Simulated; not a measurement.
# Co3YbB2, PBE: a self-consistent calculation at fixed positions

Program: an electronic-structure code (development build), plane waves with its own PAW datasets. The cell is strained, with displaced atoms. It was generated, and needn't be a real material.

## Input

Lengths are in Å, energies in eV and positions fractional. Keys for the starting density, mixing and convergence are left out.

```yaml
crystal:
  lattice:
    - [4.932722, -0.056925, 0.024852]
    - [-2.51566, 4.272419, -0.009517]
    - [0.015056, 0.002035, 2.946681]
  atoms:
    - { symbol: Co, position: [0.515517, 0.023421, 0.514375] }
    - { symbol: Co, position: [0.494037, 0.505708, 0.505459] }
    - { symbol: Co, position: [0.990429, 0.546103, 0.513213] }
    - { symbol: Yb, position: [0.990855, 0.031049, 0.004432] }
    - { symbol: B, position: [0.315843, 0.668905, 0.98949] }
    - { symbol: B, position: [0.673694, 0.309652, 0.04555] }
kpoints:
  mp_grid: { grid: [4, 4, 6], shift: [0.0, 0.0, 0.0] }
magnetization:
  spin_polarized: false
scf:
  occupations: { method: cold, width: 0.1336 }
  lower_state_search: "off"
hamiltonian:
  pseudopotentials: { kind: paw }
  xc: pbe
basis:
  ecutwfc: 420
```

## Result

- Free energy: -29486.9301 eV per cell, -4914.4884 eV per atom (its zero depends on the PAW datasets)
- Energy extrapolated to zero smearing: -29486.9785 eV per cell
- Valence electrons: 81
- k-points at the start of the run: 52
- Spin: not polarised

Electrons near each atom are the smooth valence density's integral over a sphere (radii in Å: Co 1.39, Yb 1.40, B 1.15). The spheres may overlap, only waves up to 11 Å⁻¹ are summed, and the values aren't ionic charges.

| Atom | Electrons |
|---|---|
| Co 1 | 17.73 |
| Co 2 | 17.34 |
| Co 3 | 17.62 |
| Yb 4 | 22.35 |
| B 5 | 3.13 |
| B 6 | 3.36 |

Long-wave Fourier components of the smooth valence density, as its integral over the cell times exp(-iG·r), in electrons:

| h k l | d, Å | Re | Im |
|---|---|---|---|
| 1 -1 0 | 4.307 | 2.61 | 0.34 |
| 0 1 0 | 4.243 | 3.30 | -1.38 |
| 1 0 0 | 4.222 | 3.20 | 2.81 |
| 0 0 1 | 2.947 | -18.5 | 1.83 |
| 1 -2 0 | 2.479 | 1.54 | 9.21 |
| 2 -1 0 | 2.466 | 5.15 | -1.93 |
| 1 -1 1 | 2.441 | 23.2 | 5.44 |
| 1 1 0 | 2.430 | 5.27 | 3.54 |
| 1 0 1 | 2.427 | 24.6 | -1.32 |
| 1 -1 -1 | 2.423 | 22.8 | 8.85 |
| 0 1 1 | 2.422 | 23.3 | -5.29 |
| 0 1 -1 | 2.418 | 24.4 | -4.10 |
| 1 0 -1 | 2.405 | 24.1 | 0.17 |
| 2 -2 0 | 2.154 | 38.8 | 15.2 |

This state isn't known to be the ground state.
